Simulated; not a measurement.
# Li16Ge8Zr4, PBE: a self-consistent calculation at fixed positions

Program: an electronic-structure code (development build), plane waves with its own PAW datasets. The cell is strained, with displaced atoms. It was generated, and needn't be a real material.

## Input

Lengths are in Å, energies in eV and positions fractional. Keys for the starting density, mixing and convergence are left out.

```yaml
crystal:
  lattice:
    - [6.978085, 4.077802, -0.049029]
    - [-2.27984, 6.789014, -5.873564]
    - [-2.319155, 1.274684, 5.795421]
  atoms:
    - { symbol: Li, position: [0.38895, 0.424483, 0.771782] }
    - { symbol: Li, position: [0.404759, 0.912942, 0.262497] }
    - { symbol: Li, position: [0.899037, 0.162195, 0.521183] }
    - { symbol: Li, position: [0.888374, 0.657296, 0.012715] }
    - { symbol: Li, position: [0.108451, 0.355172, 0.993971] }
    - { symbol: Li, position: [0.116614, 0.837537, 0.503109] }
    - { symbol: Li, position: [0.609663, 0.089831, 0.740419] }
    - { symbol: Li, position: [0.61313, 0.591911, 0.221449] }
    - { symbol: Li, position: [0.454931, 0.30938, 0.079389] }
    - { symbol: Li, position: [0.456192, 0.799505, 0.568913] }
    - { symbol: Li, position: [0.96694, 0.050258, 0.818122] }
    - { symbol: Li, position: [0.946822, 0.544388, 0.318915] }
    - { symbol: Li, position: [0.032343, 0.434071, 0.657672] }
    - { symbol: Li, position: [0.038336, 0.958284, 0.178651] }
    - { symbol: Li, position: [0.534552, 0.18225, 0.417014] }
    - { symbol: Li, position: [0.548612, 0.690841, 0.910161] }
    - { symbol: Ge, position: [0.30581, 0.04206, 0.935084] }
    - { symbol: Ge, position: [0.30042, 0.516978, 0.412131] }
    - { symbol: Ge, position: [0.833764, 0.282292, 0.193633] }
    - { symbol: Ge, position: [0.814341, 0.771869, 0.676198] }
    - { symbol: Ge, position: [0.179311, 0.222633, 0.325979] }
    - { symbol: Ge, position: [0.195461, 0.728957, 0.794178] }
    - { symbol: Ge, position: [0.665643, 0.466398, 0.571358] }
    - { symbol: Ge, position: [0.678568, 0.974554, 0.07191] }
    - { symbol: Zr, position: [0.256583, 0.119712, 0.62035] }
    - { symbol: Zr, position: [0.247678, 0.614255, 0.110973] }
    - { symbol: Zr, position: [0.765646, 0.375912, 0.874109] }
    - { symbol: Zr, position: [0.757222, 0.879173, 0.373836] }
kpoints:
  mp_grid: { grid: [3, 2, 3], shift: [0.5, 0.0, 0.0] }
magnetization:
  spin_polarized: false
scf:
  occupations: { method: fermi_dirac, width: 0.058 }
  lower_state_search: "off"
hamiltonian:
  pseudopotentials: { kind: paw }
  xc: pbe
basis:
  ecutwfc: 420
```

## Result

- Free energy: -54362.6688 eV per cell, -1941.5239 eV per atom (its zero depends on the PAW datasets)
- Energy extrapolated to zero smearing: -54362.5699 eV per cell
- Valence electrons: 208
- k-points at the start of the run: 10
- Spin: not polarised

Electrons near each atom are the smooth valence density's integral over a sphere (radii in Å: Li 1.40, Ge 1.40, Zr 1.40). The spheres may overlap, only waves up to 11 Å⁻¹ are summed, and the values aren't ionic charges.

| Atom | Electrons |
|---|---|
| Li 1 | 2.97 |
| Li 2 | 2.97 |
| Li 3 | 3.03 |
| Li 4 | 3.00 |
| Li 5 | 3.07 |
| Li 6 | 3.07 |
| Li 7 | 2.95 |
| Li 8 | 2.93 |
| Li 9 | 2.82 |
| Li 10 | 2.76 |
| Li 11 | 2.83 |
| Li 12 | 2.90 |
| Li 13 | 2.84 |
| Li 14 | 2.80 |
| Li 15 | 2.83 |
| Li 16 | 2.85 |
| Ge 17 | 13.11 |
| Ge 18 | 13.09 |
| Ge 19 | 13.01 |
| Ge 20 | 12.97 |
| Ge 21 | 13.12 |
| Ge 22 | 12.95 |
| Ge 23 | 13.07 |
| Ge 24 | 13.06 |
| Zr 25 | 10.44 |
| Zr 26 | 10.31 |
| Zr 27 | 10.40 |
| Zr 28 | 10.38 |

Long-wave Fourier components of the smooth valence density, as its integral over the cell times exp(-iG·r), in electrons:

| h k l | d, Å | Re | Im |
|---|---|---|---|
| 0 1 0 | 8.669 | -1.01 | -2.98 |
| 1 0 0 | 7.851 | 2.10 | -2.27 |
| 1 1 0 | 6.114 | -2.65 | -1.85 |
| 0 0 1 | 5.896 | -2.34 | -0.73 |
| 0 1 -1 | 5.806 | 33.1 | -1.12 |
| 1 -1 0 | 5.564 | 1.38 | 2.24 |
| 1 1 -1 | 5.309 | -3.70 | -5.58 |
| 1 0 -1 | 5.174 | -1.34 | 2.16 |
| 1 0 1 | 4.359 | -0.35 | -1.42 |
| 0 2 0 | 4.335 | 2.62 | 0.71 |
| 0 1 1 | 4.284 | -3.99 | 0.36 |
| 1 -1 1 | 4.215 | 5.02 | 1.05 |
| 0 2 -1 | 4.182 | 2.25 | 0.76 |
| 1 2 -1 | 4.075 | 3.19 | 0.72 |

This state isn't known to be the ground state.
